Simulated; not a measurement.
# MnSe, PBE: a self-consistent calculation at fixed positions

Program: an electronic-structure code (development build), plane waves with its own PAW datasets. The cell is a known structure type with other elements put in, at an estimated volume. It was generated, and needn't be a real material.

## Input

Lengths are in Å, energies in eV and positions fractional. Keys for the starting density, mixing and convergence are left out.

```yaml
crystal:
  lattice:
    - [0.0, 2.73079622, 2.73079622]
    - [2.73079622, 0.0, 2.73079622]
    - [2.73079622, 2.73079622, 0.0]
  atoms:
    - { symbol: Mn, position: [0.0, 0.0, 0.0], spin: 5.0 }
    - { symbol: Se, position: [0.5, 0.5, 0.5] }
kpoints:
  mp_grid: { grid: [6, 6, 6], shift: [0.0, 0.0, 0.0] }
magnetization:
  spin_polarized: true
scf:
  occupations: { method: gaussian, width: 0.0739 }
hamiltonian:
  pseudopotentials: { kind: paw }
  xc: pbe
basis:
  ecutwfc: 420
```

## Result

- Free energy: -9368.5520 eV per cell, -4684.2760 eV per atom (its zero depends on the PAW datasets)
- Energy extrapolated to zero smearing: -9368.5511 eV per cell
- Valence electrons: 31
- k-points at the start of the run: 16
- Spin: collinear
- Total spin moment of the cell: about 4.7 μB

Electrons near each atom are the smooth valence density's integral over a sphere (radii in Å: Mn 1.40, Se 1.40). The spheres may overlap, only waves up to 11 Å⁻¹ are summed, and the values aren't ionic charges. The spin moments are the program's own, from other spheres that don't overlap.

| Atom | Electrons | Spin moment, μB |
|---|---|---|
| Mn 1 | 13.87 | 4.24 |
| Se 2 | 15.12 | 0.10 |

Long-wave Fourier components of the smooth valence density, as its integral over the cell times exp(-iG·r), in electrons:

| h k l | d, Å | Re | Im |
|---|---|---|---|
| 0 0 1 | 3.153 | -0.65 | 0.00 |
| 0 1 0 | 3.153 | -0.65 | 0.00 |
| 1 0 0 | 3.153 | -0.65 | 0.00 |
| 1 1 1 | 3.153 | -0.65 | 0.00 |
| 0 1 1 | 2.731 | 19.9 | 0.00 |
| 1 0 1 | 2.731 | 19.9 | 0.00 |
| 1 1 0 | 2.731 | 19.9 | 0.00 |
| 0 1 -1 | 1.931 | 14.8 | 0.00 |
| 1 0 -1 | 1.931 | 14.8 | 0.00 |
| 1 1 2 | 1.931 | 14.8 | 0.00 |
| 1 2 1 | 1.931 | 14.8 | 0.00 |
| 1 -1 0 | 1.931 | 14.8 | 0.00 |
| 2 1 1 | 1.931 | 14.8 | 0.00 |
| 0 1 2 | 1.647 | -0.19 | 0.00 |

This state isn't known to be the ground state.
